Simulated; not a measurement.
# Pb4Mg4Ba2, r2SCAN with spin-orbit coupling: a self-consistent calculation at fixed positions

Program: an electronic-structure code (development build), plane waves with its own PAW datasets. The cell is strained, with displaced atoms. It was generated, and needn't be a real material.

## Input

Lengths are in Å, energies in eV and positions fractional. Keys for the starting density, mixing and convergence are left out.

```yaml
crystal:
  lattice:
    - [5.023027, 0.013017, -0.009287]
    - [0.013017, 5.007719, 0.0063]
    - [-0.022494, 0.015258, 12.188147]
  atoms:
    - { symbol: Pb, position: [0.004762, 0.512219, 0.867822] }
    - { symbol: Pb, position: [0.478013, 0.010954, 0.129409] }
    - { symbol: Mg, position: [0.005873, 0.998469, 0.996756] }
    - { symbol: Mg, position: [0.50259, 0.531697, 0.00072] }
    - { symbol: Mg, position: [0.001392, 0.514524, 0.628033] }
    - { symbol: Mg, position: [0.464843, 0.987434, 0.366581] }
    - { symbol: Ba, position: [0.991902, 0.51036, 0.250792] }
    - { symbol: Ba, position: [0.534682, 0.028363, 0.750705] }
    - { symbol: Pb, position: [0.015591, 0.97537, 0.498693] }
    - { symbol: Pb, position: [0.509176, 0.511286, 0.490669] }
kpoints:
  mp_grid: { grid: [4, 4, 2], shift: [0.5, 0.5, 0.0] }
magnetization:
  noncollinear: true
  spin_orbit: true
scf:
  occupations: { method: fermi_dirac }
hamiltonian:
  pseudopotentials: { kind: paw_fr }
  xc: r2scan
basis:
  ecutwfc: 500
```

## Result

- Free energy: -67162.4323 eV per cell, -6716.2432 eV per atom (its zero depends on the PAW datasets)
- Energy extrapolated to zero smearing: -67162.3801 eV per cell
- Valence electrons: 116
- k-points at the start of the run: 16
- Spin: spinor wavefunctions, with every site's spin moment under 0.01 μB

Electrons near each atom are the smooth valence density's integral over a sphere (radii in Å: Pb 1.40, Mg 1.40, Ba 1.40). The spheres may overlap, only waves up to 11 Å⁻¹ are summed, and the values aren't ionic charges.

| Atom | Electrons |
|---|---|
| Pb 1 | 12.24 |
| Pb 2 | 12.25 |
| Mg 3 | 8.84 |
| Mg 4 | 8.83 |
| Mg 5 | 8.89 |
| Mg 6 | 8.94 |
| Ba 7 | 7.33 |
| Ba 8 | 7.33 |
| Pb 9 | 12.19 |
| Pb 10 | 12.17 |

Long-wave Fourier components of the smooth valence density, as its integral over the cell times exp(-iG·r), in electrons:

| h k l | d, Å | Re | Im |
|---|---|---|---|
| 0 0 1 | 12.188 | -2.33 | -0.81 |
| 0 0 2 | 6.094 | 23.7 | 1.93 |
| 1 0 0 | 5.023 | 0.41 | -2.70 |
| 0 1 0 | 5.008 | -0.01 | 5.06 |
| 1 0 -1 | 4.650 | 2.64 | -16.2 |
| 1 0 1 | 4.638 | -3.56 | 16.8 |
| 0 1 1 | 4.636 | 0.96 | -16.7 |
| 0 1 -1 | 4.628 | 0.32 | 13.6 |
| 0 0 3 | 4.063 | -6.36 | -1.32 |
| 1 0 -2 | 3.883 | -0.49 | -4.56 |
| 0 1 2 | 3.874 | -1.37 | 0.22 |
| 1 0 2 | 3.869 | 0.66 | 1.33 |
| 0 1 -2 | 3.864 | 1.37 | 8.11 |
| 1 1 0 | 3.556 | -8.22 | -1.87 |

This state isn't known to be the ground state.
